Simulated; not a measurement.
# Pd3Si4Zn2, a composed functional: a self-consistent calculation at fixed positions

Program: an electronic-structure code (development build), plane waves with its own PAW datasets. The cell is a crystal's, with a point defect. It was generated, and needn't be a real material.

## Input

Lengths are in Å, energies in eV and positions fractional. Keys for the starting density, mixing and convergence are left out.

```yaml
crystal:
  lattice:
    - [-1.997489, 2.01471, 4.852967]
    - [4.041171, 0.01232, 0.014062]
    - [2.02213, 5.929266, -4.795055]
  atoms:
    - { symbol: Pd, position: [0.135428, 0.23508, 0.630465] }
    - { symbol: Pd, position: [0.652199, 0.2876, 0.147704] }
    - { symbol: Pd, position: [0.320894, 0.704091, 0.851486] }
    - { symbol: Si, position: [0.000334, 0.289911, 0.302036] }
    - { symbol: Si, position: [0.605124, 0.359692, 0.836168] }
    - { symbol: Si, position: [0.417938, 0.62075, 0.152874] }
    - { symbol: Si, position: [0.872137, 0.568476, 0.658481] }
    - { symbol: Zn, position: [0.03552, 0.037103, 0.977289] }
    - { symbol: Zn, position: [0.51454, 0.982186, 0.521654] }
kpoints:
  mp_grid: { grid: [4, 5, 3], shift: [0.5, 0.5, 0.0] }
magnetization:
  spin_polarized: false
scf:
  occupations: { method: fermi_dirac, width: 0.0327 }
  lower_state_search: "off"
hamiltonian:
  pseudopotentials: { kind: paw }
  xc: { exchange: { pbe: 0.77, b88: 0.23 }, correlation: pbe }
basis:
  ecutwfc: 420
```

## Result

- Free energy: -30116.6194 eV per cell, -3346.2910 eV per atom (its zero depends on the PAW datasets)
- Energy extrapolated to zero smearing: -30116.6132 eV per cell
- Valence electrons: 94
- k-points at the start of the run: 30
- Spin: not polarised

Electrons near each atom are the smooth valence density's integral over a sphere (radii in Å: Pd 1.40, Si 1.40, Zn 1.40). The spheres may overlap, only waves up to 11 Å⁻¹ are summed, and the values aren't ionic charges.

| Atom | Electrons |
|---|---|
| Pd 1 | 17.56 |
| Pd 2 | 18.00 |
| Pd 3 | 17.71 |
| Si 4 | 4.18 |
| Si 5 | 3.67 |
| Si 6 | 3.67 |
| Si 7 | 3.58 |
| Zn 8 | 11.02 |
| Zn 9 | 10.93 |

Long-wave Fourier components of the smooth valence density, as its integral over the cell times exp(-iG·r), in electrons:

| h k l | d, Å | Re | Im |
|---|---|---|---|
| 0 0 1 | 7.313 | 9.19 | 15.1 |
| 1 0 0 | 5.048 | -5.40 | -11.9 |
| 1 0 -1 | 4.845 | -25.2 | -5.27 |
| 0 1 0 | 3.739 | 8.19 | -15.8 |
| 1 -1 -1 | 3.721 | 15.9 | -14.1 |
| 1 0 1 | 3.694 | 24.8 | 10.2 |
| 0 0 2 | 3.656 | 5.89 | -13.8 |
| 0 1 1 | 3.558 | -16.0 | 7.89 |
| 1 -1 0 | 3.533 | -7.95 | 8.46 |
| 1 0 -2 | 3.464 | -9.50 | 0.89 |
| 0 1 -1 | 3.139 | 4.86 | 3.17 |
| 1 -1 -2 | 3.135 | 13.1 | 7.38 |
| 0 1 2 | 2.841 | -10.8 | -0.37 |
| 1 -1 1 | 2.824 | -13.8 | -0.64 |

This state isn't known to be the ground state.
